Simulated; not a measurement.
# RuAl, RPBE: a self-consistent calculation at fixed positions

Program: an electronic-structure code (development build), plane waves with its own PAW datasets. The cell matches entry 1527371 of the Crystallography Open Database, at 1.016 times its volume per atom.

## Input

Lengths are in Å, energies in eV and positions fractional. Keys for the starting density, mixing and convergence are left out.

```yaml
crystal:
  lattice:
    - [3.00801344, 0.0, 0.0]
    - [0.0, 3.00801344, 0.0]
    - [0.0, 0.0, 3.00801344]
  atoms:
    - { symbol: Ru, position: [0.5, 0.5, 0.5] }
    - { symbol: Al, position: [0.0, 0.0, 0.0] }
kpoints:
  mp_grid: { grid: [6, 6, 6], shift: [0.0, 0.0, 0.0] }
magnetization:
  spin_polarized: false
scf:
  occupations: { method: fermi_dirac }
  lower_state_search: "off"
hamiltonian:
  pseudopotentials: { kind: paw }
  xc: rpbe
basis:
  ecutwfc: 420
```

## Result

- Free energy: -6427.7163 eV per cell, -3213.8581 eV per atom (its zero depends on the PAW datasets)
- Energy extrapolated to zero smearing: -6427.6883 eV per cell
- Valence electrons: 19
- k-points at the start of the run: 20
- Spin: not polarised

Electrons near each atom are the smooth valence density's integral over a sphere (radii in Å: Ru 1.40, Al 1.40). The spheres may overlap, only waves up to 11 Å⁻¹ are summed, and the values aren't ionic charges.

| Atom | Electrons |
|---|---|
| Ru 1 | 15.36 |
| Al 2 | 2.60 |

Long-wave Fourier components of the smooth valence density, as its integral over the cell times exp(-iG·r), in electrons:

| h k l | d, Å | Re | Im |
|---|---|---|---|
| 0 0 1 | 3.008 | -9.19 | 0.00 |
| 0 1 0 | 3.008 | -9.19 | 0.00 |
| 1 0 0 | 3.008 | -9.19 | 0.00 |
| 0 1 1 | 2.127 | 6.26 | 0.00 |
| 0 1 -1 | 2.127 | 6.26 | 0.00 |
| 1 0 1 | 2.127 | 6.26 | 0.00 |
| 1 0 -1 | 2.127 | 6.26 | 0.00 |
| 1 1 0 | 2.127 | 6.26 | 0.00 |
| 1 -1 0 | 2.127 | 6.26 | 0.00 |
| 1 1 1 | 1.737 | -4.60 | 0.00 |
| 1 1 -1 | 1.737 | -4.60 | 0.00 |
| 1 -1 1 | 1.737 | -4.60 | 0.00 |
| 1 -1 -1 | 1.737 | -4.60 | 0.00 |
| 0 0 2 | 1.504 | 2.98 | 0.00 |

This state isn't known to be the ground state.
